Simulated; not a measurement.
# Eu4In2Ge4, a composed functional: a self-consistent calculation at fixed positions

Program: an electronic-structure code (development build), plane waves with its own PAW datasets. The cell is a known structure type with other elements put in, at an estimated volume. It was generated, and needn't be a real material.

## Input

Lengths are in Å, energies in eV and positions fractional. Keys for the starting density, mixing and convergence are left out.

```yaml
crystal:
  lattice:
    - [7.597149, 0.0, 0.0]
    - [0.0, 7.597149, 0.0]
    - [0.0, 0.0, 4.355593]
  atoms:
    - { symbol: Eu, position: [0.17773, 0.67773, 0.5] }
    - { symbol: Eu, position: [0.32227, 0.17773, 0.5] }
    - { symbol: Eu, position: [0.82227, 0.32227, 0.5] }
    - { symbol: Eu, position: [0.67773, 0.82227, 0.5] }
    - { symbol: In, position: [0.0, 0.0, 0.0] }
    - { symbol: In, position: [0.5, 0.5, 0.0] }
    - { symbol: Ge, position: [0.37749, 0.87749, 0.0] }
    - { symbol: Ge, position: [0.12251, 0.37749, 0.0] }
    - { symbol: Ge, position: [0.62251, 0.12251, 0.0] }
    - { symbol: Ge, position: [0.87749, 0.62251, 0.0] }
kpoints:
  mp_grid: { grid: [3, 3, 4], shift: [0.0, 0.0, 0.5] }
magnetization:
  spin_polarized: false
scf:
  occupations: { method: gaussian, width: 0.0197 }
  lower_state_search: standard
hamiltonian:
  pseudopotentials: { kind: paw }
  xc: { exchange: r2scan, correlation: pbe }
basis:
  ecutwfc: 500
```

## Result

- Free energy: -63527.1245 eV per cell, -6352.7125 eV per atom (its zero depends on the PAW datasets)
- Energy extrapolated to zero smearing: -63527.1234 eV per cell
- Valence electrons: 150
- k-points at the start of the run: 18 (the crystal's symmetry wasn't imposed)
- Spin: not polarised

Electrons near each atom are the smooth valence density's integral over a sphere (radii in Å: Eu 1.40, In 1.40, Ge 1.40). The spheres may overlap, only waves up to 11 Å⁻¹ are summed, and the values aren't ionic charges.

| Atom | Electrons |
|---|---|
| Eu 1 | 14.69 |
| Eu 2 | 14.69 |
| Eu 3 | 14.69 |
| Eu 4 | 14.69 |
| In 5 | 11.41 |
| In 6 | 11.42 |
| Ge 7 | 13.04 |
| Ge 8 | 13.04 |
| Ge 9 | 13.04 |
| Ge 10 | 13.04 |

Long-wave Fourier components of the smooth valence density, as its integral over the cell times exp(-iG·r), in electrons:

| h k l | d, Å | Re | Im |
|---|---|---|---|
| 1 1 0 | 5.372 | -14.5 | 0.00 |
| 1 -1 0 | 5.372 | -14.5 | 0.00 |
| 0 0 1 | 4.356 | 15.8 | 0.00 |
| 0 2 0 | 3.799 | -8.70 | 0.00 |
| 2 0 0 | 3.799 | -8.70 | 0.00 |
| 1 2 0 | 3.397 | -0.85 | 0.00 |
| 1 -2 0 | 3.397 | 0.83 | 0.00 |
| 2 1 0 | 3.397 | 0.83 | 0.00 |
| 2 -1 0 | 3.397 | -0.85 | 0.00 |
| 1 1 1 | 3.383 | 3.40 | 0.00 |
| 1 1 -1 | 3.383 | 3.40 | 0.00 |
| 1 -1 1 | 3.383 | 3.40 | 0.00 |
| 1 -1 -1 | 3.383 | 3.40 | 0.00 |
| 0 2 1 | 2.863 | 38.1 | 0.00 |

This state isn't known to be the ground state.
